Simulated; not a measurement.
# Ni6Sn2, r2SCAN: a self-consistent calculation at fixed positions

Program: an electronic-structure code (development build), plane waves with its own PAW datasets. The cell is strained, with displaced atoms. It was generated, and needn't be a real material.

## Input

Lengths are in Å, energies in eV and positions fractional. Keys for the starting density, mixing and convergence are left out.

```yaml
crystal:
  lattice:
    - [7.482553, 0.083491, 0.030659]
    - [0.041745, 3.70468, 0.035611]
    - [0.01533, 0.035611, 3.742216]
  atoms:
    - { symbol: Ni, position: [0.026751, 0.350751, 0.501001] }
    - { symbol: Ni, position: [0.536994, 0.470356, 0.506912] }
    - { symbol: Ni, position: [0.269679, 0.048451, 0.588799] }
    - { symbol: Ni, position: [0.733666, 0.00272, 0.466818] }
    - { symbol: Ni, position: [0.277872, 0.510852, 0.079769] }
    - { symbol: Ni, position: [0.737435, 0.372638, 0.971028] }
    - { symbol: Sn, position: [0.985365, 0.015685, 0.012363] }
    - { symbol: Sn, position: [0.510969, 0.950522, 0.042438] }
kpoints:
  mp_grid: { grid: [3, 5, 5], shift: [0.0, 0.0, 0.0] }
magnetization:
  spin_polarized: false
scf:
  occupations: { method: fermi_dirac }
  lower_state_search: "off"
hamiltonian:
  pseudopotentials: { kind: paw }
  xc: r2scan
basis:
  ecutwfc: 500
```

## Result

- Free energy: -47146.5100 eV per cell, -5893.3138 eV per atom (its zero depends on the PAW datasets)
- Energy extrapolated to zero smearing: -47146.4309 eV per cell
- Valence electrons: 136
- k-points at the start of the run: 38
- Spin: not polarised

Electrons near each atom are the smooth valence density's integral over a sphere (radii in Å: Ni 1.38, Sn 1.40). The spheres may overlap, only waves up to 11 Å⁻¹ are summed, and the values aren't ionic charges.

| Atom | Electrons |
|---|---|
| Ni 1 | 18.17 |
| Ni 2 | 18.09 |
| Ni 3 | 17.93 |
| Ni 4 | 18.20 |
| Ni 5 | 17.78 |
| Ni 6 | 18.25 |
| Sn 7 | 12.74 |
| Sn 8 | 12.83 |

Long-wave Fourier components of the smooth valence density, as the integral over the cell of the density times exp(-iG·r), in electrons:

| h k l | d, Å | Re | Im |
|---|---|---|---|
| 1 0 0 | 7.481 | -8.01 | 3.35 |
| 0 0 1 | 3.742 | -10.6 | -2.22 |
| 2 0 0 | 3.740 | -11.5 | -7.81 |
| 0 1 0 | 3.704 | -0.97 | -27.3 |
| 1 0 1 | 3.357 | 0.94 | 1.81 |
| 1 1 0 | 3.349 | 11.7 | -6.86 |
| 1 0 -1 | 3.336 | -1.57 | -1.22 |
| 1 -1 0 | 3.290 | 0.05 | 15.5 |
| 2 1 0 | 2.662 | -12.8 | 7.70 |
| 0 1 1 | 2.658 | -3.98 | 14.7 |
| 2 0 1 | 2.656 | -9.25 | 9.75 |
| 2 0 -1 | 2.635 | -10.0 | 14.4 |
| 0 1 -1 | 2.607 | -13.5 | 3.90 |
| 2 -1 0 | 2.603 | -3.11 | 3.99 |

This state isn't known to be the ground state. Spin polarisation was switched off, and a magnetic state may lie much lower.
